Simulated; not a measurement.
# Cu2Sm2O4, r2SCAN: a self-consistent calculation at fixed positions

Program: an electronic-structure code (development build), plane waves with its own PAW datasets. The cell is a known structure type with other elements put in, at an estimated volume. It was generated, and needn't be a real material.

## Input

Lengths are in Å, energies in eV and positions fractional. Keys for the starting density, mixing and convergence are left out.

```yaml
crystal:
  lattice:
    - [1.72895988, 2.99464415, 0.0]
    - [-1.72895988, 2.99464415, 0.0]
    - [0.0, 0.0, 12.25454714]
  atoms:
    - { symbol: Cu, position: [0.3333, 0.3334, 0.25] }
    - { symbol: Cu, position: [0.6666, 0.6667, 0.75] }
    - { symbol: Sm, position: [0.0, 0.0, 0.0] }
    - { symbol: Sm, position: [0.0, 0.0, 0.5] }
    - { symbol: O, position: [0.3333, 0.3334, 0.08953] }
    - { symbol: O, position: [0.6666, 0.6667, 0.58953] }
    - { symbol: O, position: [0.3333, 0.3334, 0.41047] }
    - { symbol: O, position: [0.6667, 0.6667, 0.91047] }
kpoints:
  mp_grid: { grid: [6, 6, 2], shift: [0.0, 0.0, 0.5] }
magnetization:
  spin_polarized: true
scf:
  occupations: { method: fermi_dirac, width: 0.046 }
hamiltonian:
  pseudopotentials: { kind: paw }
  xc: r2scan
basis:
  ecutwfc: 500
```

## Result

- Free energy: -32060.4549 eV per cell, -4007.5569 eV per atom (its zero depends on the PAW datasets)
- Energy extrapolated to zero smearing: -32060.4549 eV per cell
- Valence electrons: 94
- k-points at the start of the run: 36
- Spin: collinear
- Total spin moment of the cell: about 10.0 μB

Electrons near each atom are the smooth valence density's integral over a sphere (radii in Å: Cu 1.40, Sm 1.40, O 0.95). The spheres may overlap, only waves up to 11 Å⁻¹ are summed, and the values aren't ionic charges. The spin moments are the program's own, from other spheres that don't overlap.

| Atom | Electrons | Spin moment, μB |
|---|---|---|
| Cu 1 | 18.43 | -0.01 |
| Cu 2 | 18.43 | -0.01 |
| Sm 3 | 13.92 | 4.91 |
| Sm 4 | 13.92 | 4.91 |
| O 5 | 5.74 | -0.05 |
| O 6 | 5.74 | -0.05 |
| O 7 | 5.74 | -0.05 |
| O 8 | 5.74 | -0.05 |

Long-wave Fourier components of the smooth valence density, as the integral over the cell of the density times exp(-iG·r), in electrons:

| h k l | d, Å | Re | Im |
|---|---|---|---|
| 0 0 2 | 6.127 | 1.26 | 0.00 |
| 0 0 4 | 3.064 | 35.6 | 0.00 |
| 0 1 0 | 2.995 | -6.33 | 0.01 |
| 1 0 0 | 2.995 | -6.33 | -0.01 |
| 1 1 0 | 2.995 | -6.32 | 0.00 |
| 0 1 1 | 2.909 | -33.0 | 0.01 |
| 0 1 -1 | 2.909 | 33.0 | -0.01 |
| 1 0 1 | 2.909 | -33.0 | -0.01 |
| 1 0 -1 | 2.909 | 33.0 | 0.01 |
| 1 1 1 | 2.909 | 33.0 | 0.00 |
| 1 1 -1 | 2.909 | -33.0 | 0.00 |
| 0 1 2 | 2.691 | 25.7 | 0.00 |
| 0 1 -2 | 2.691 | 25.7 | 0.00 |
| 1 0 2 | 2.691 | 25.7 | 0.01 |

This state isn't known to be the ground state. An open f shell has many self-consistent states, and a run often ends in a higher one.
